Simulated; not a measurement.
# MnCa7S8, PBE: a self-consistent calculation at fixed positions

Program: an electronic-structure code (development build), plane waves with its own PAW datasets. The cell is a crystal's, with a point defect. It was generated, and needn't be a real material.

## Input

Lengths are in Å, energies in eV and positions fractional. Keys for the starting density, mixing and convergence are left out.

```yaml
crystal:
  lattice:
    - [0.0, 5.74625022, 5.74625022]
    - [5.74625022, 0.0, 5.74625022]
    - [5.74625022, 5.74625022, 0.0]
  atoms:
    - { symbol: Mn, position: [0.0, 0.0, 0.0], spin: 3.0 }
    - { symbol: Ca, position: [0.0, 0.0, 0.5] }
    - { symbol: Ca, position: [0.0, 0.5, 0.0] }
    - { symbol: Ca, position: [0.0, 0.5, 0.5] }
    - { symbol: Ca, position: [0.5, 0.0, 0.0] }
    - { symbol: Ca, position: [0.5, 0.0, 0.5] }
    - { symbol: Ca, position: [0.5, 0.5, 0.0] }
    - { symbol: Ca, position: [0.5, 0.5, 0.5] }
    - { symbol: S, position: [0.25, 0.25, 0.25] }
    - { symbol: S, position: [0.256870367, 0.256870367, 0.743129633] }
    - { symbol: S, position: [0.256870367, 0.743129633, 0.256870367] }
    - { symbol: S, position: [0.256870367, 0.743129633, 0.743129633] }
    - { symbol: S, position: [0.743129633, 0.256870367, 0.256870367] }
    - { symbol: S, position: [0.743129633, 0.256870367, 0.743129633] }
    - { symbol: S, position: [0.743129633, 0.743129633, 0.256870367] }
    - { symbol: S, position: [0.75, 0.75, 0.75] }
kpoints:
  mp_grid: { grid: [3, 3, 3], shift: [0.0, 0.0, 0.0] }
magnetization:
  spin_polarized: true
scf:
  occupations: { method: fermi_dirac, width: 0.0897 }
hamiltonian:
  pseudopotentials: { kind: paw }
  xc: pbe
basis:
  ecutwfc: 420
total_charge: 2
```

## Result

- Free energy: -23874.7195 eV per cell, -1492.1700 eV per atom (its zero depends on the PAW datasets)
- Energy extrapolated to zero smearing: -23874.6178 eV per cell
- Valence electrons: 131
- k-points at the start of the run: 4
- Spin: collinear
- Total spin moment of the cell: about 3.9 μB

Electrons near each atom are the smooth valence density's integral over a sphere (radii in Å: Mn 1.40, Ca 1.40, S 1.32). The spheres may overlap, only waves up to 11 Å⁻¹ are summed, and the values aren't ionic charges. The spin moments are the program's own, from other spheres that don't overlap.

| Atom | Electrons | Spin moment, μB |
|---|---|---|
| Mn 1 | 13.42 | 4.41 |
| Ca 2 | 8.39 | 0.00 |
| Ca 3 | 8.39 | 0.00 |
| Ca 4 | 8.39 | 0.00 |
| Ca 5 | 8.39 | 0.00 |
| Ca 6 | 8.39 | 0.00 |
| Ca 7 | 8.39 | 0.00 |
| Ca 8 | 8.46 | -0.01 |
| S 9 | 5.29 | -0.01 |
| S 10 | 5.25 | -0.09 |
| S 11 | 5.25 | -0.09 |
| S 12 | 5.25 | -0.09 |
| S 13 | 5.25 | -0.09 |
| S 14 | 5.25 | -0.09 |
| S 15 | 5.25 | -0.09 |
| S 16 | 5.29 | -0.01 |

Long-wave Fourier components of the smooth valence density, as its integral over the cell times exp(-iG·r), in electrons:

| h k l | d, Å | Re | Im |
|---|---|---|---|
| 0 0 1 | 6.635 | 3.68 | 0.00 |
| 0 1 0 | 6.635 | 3.68 | 0.00 |
| 1 0 0 | 6.635 | 3.68 | 0.00 |
| 1 1 1 | 6.635 | 3.68 | 0.00 |
| 0 1 1 | 5.746 | 4.95 | 0.00 |
| 1 0 1 | 5.746 | 4.95 | 0.00 |
| 1 1 0 | 5.746 | 4.95 | 0.00 |
| 0 1 -1 | 4.063 | 4.97 | 0.00 |
| 1 0 -1 | 4.063 | 4.97 | 0.00 |
| 1 1 2 | 4.063 | 4.97 | 0.00 |
| 1 2 1 | 4.063 | 4.97 | 0.00 |
| 1 -1 0 | 4.063 | 4.97 | 0.00 |
| 2 1 1 | 4.063 | 4.97 | 0.00 |
| 0 1 2 | 3.465 | 5.06 | 0.00 |

This state isn't known to be the ground state.
